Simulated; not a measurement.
# Sb2Au2, PBEsol: a self-consistent calculation at fixed positions

Program: an electronic-structure code (development build), plane waves with its own PAW datasets. The cell is a known structure type with other elements put in, then strained and with its atoms displaced. It was generated, and needn't be a real material.

## Input

Lengths are in Å, energies in eV and positions fractional. Keys for the starting density, mixing and convergence are left out.

```yaml
crystal:
  lattice:
    - [2.164308, 3.789417, -0.038076]
    - [-2.211447, 3.816634, -0.042172]
    - [0.005618, -0.063563, 5.872467]
  atoms:
    - { symbol: Sb, position: [0.298683, 0.367134, 0.205832] }
    - { symbol: Sb, position: [0.649475, 0.653024, 0.738627] }
    - { symbol: Au, position: [0.038047, 0.003146, 0.021822] }
    - { symbol: Au, position: [0.001949, 0.941543, 0.509868] }
kpoints:
  mp_grid: { grid: [5, 5, 3], shift: [0.0, 0.0, 0.5] }
magnetization:
  spin_polarized: false
scf:
  occupations: { method: fermi_dirac }
  lower_state_search: "off"
hamiltonian:
  pseudopotentials: { kind: paw }
  xc: pbesol
basis:
  ecutwfc: 420
```

## Result

- Free energy: -38830.0488 eV per cell, -9707.5122 eV per atom (its zero depends on the PAW datasets)
- Energy extrapolated to zero smearing: -38830.0056 eV per cell
- Valence electrons: 68
- k-points at the start of the run: 38
- Spin: not polarised

Electrons near each atom are the smooth valence density's integral over a sphere (radii in Å: Sb 1.40, Au 1.40). The spheres may overlap, only waves up to 11 Å⁻¹ are summed, and the values aren't ionic charges.

| Atom | Electrons |
|---|---|
| Sb 1 | 13.08 |
| Sb 2 | 12.99 |
| Au 3 | 17.94 |
| Au 4 | 17.83 |

Long-wave Fourier components of the smooth valence density, as its integral over the cell times exp(-iG·r), in electrons:

| h k l | d, Å | Re | Im |
|---|---|---|---|
| 0 0 1 | 5.872 | 2.44 | -0.79 |
| 0 1 0 | 3.813 | 13.9 | 5.55 |
| 1 1 0 | 3.802 | 17.8 | 0.42 |
| 1 0 0 | 3.772 | 18.0 | -4.98 |
| 1 1 -1 | 3.223 | -16.7 | -5.24 |
| 0 1 -1 | 3.216 | 14.0 | -6.83 |
| 1 0 -1 | 3.187 | 15.5 | -2.06 |
| 0 1 1 | 3.180 | -15.0 | -7.34 |
| 1 1 1 | 3.161 | 14.8 | -4.00 |
| 1 0 1 | 3.161 | -17.0 | -9.23 |
| 0 0 2 | 2.936 | 6.48 | -10.4 |
| 1 1 -2 | 2.348 | 19.8 | 3.50 |
| 0 1 -2 | 2.340 | 26.3 | 2.20 |
| 1 0 -2 | 2.327 | 26.1 | -0.33 |

This state isn't known to be the ground state.
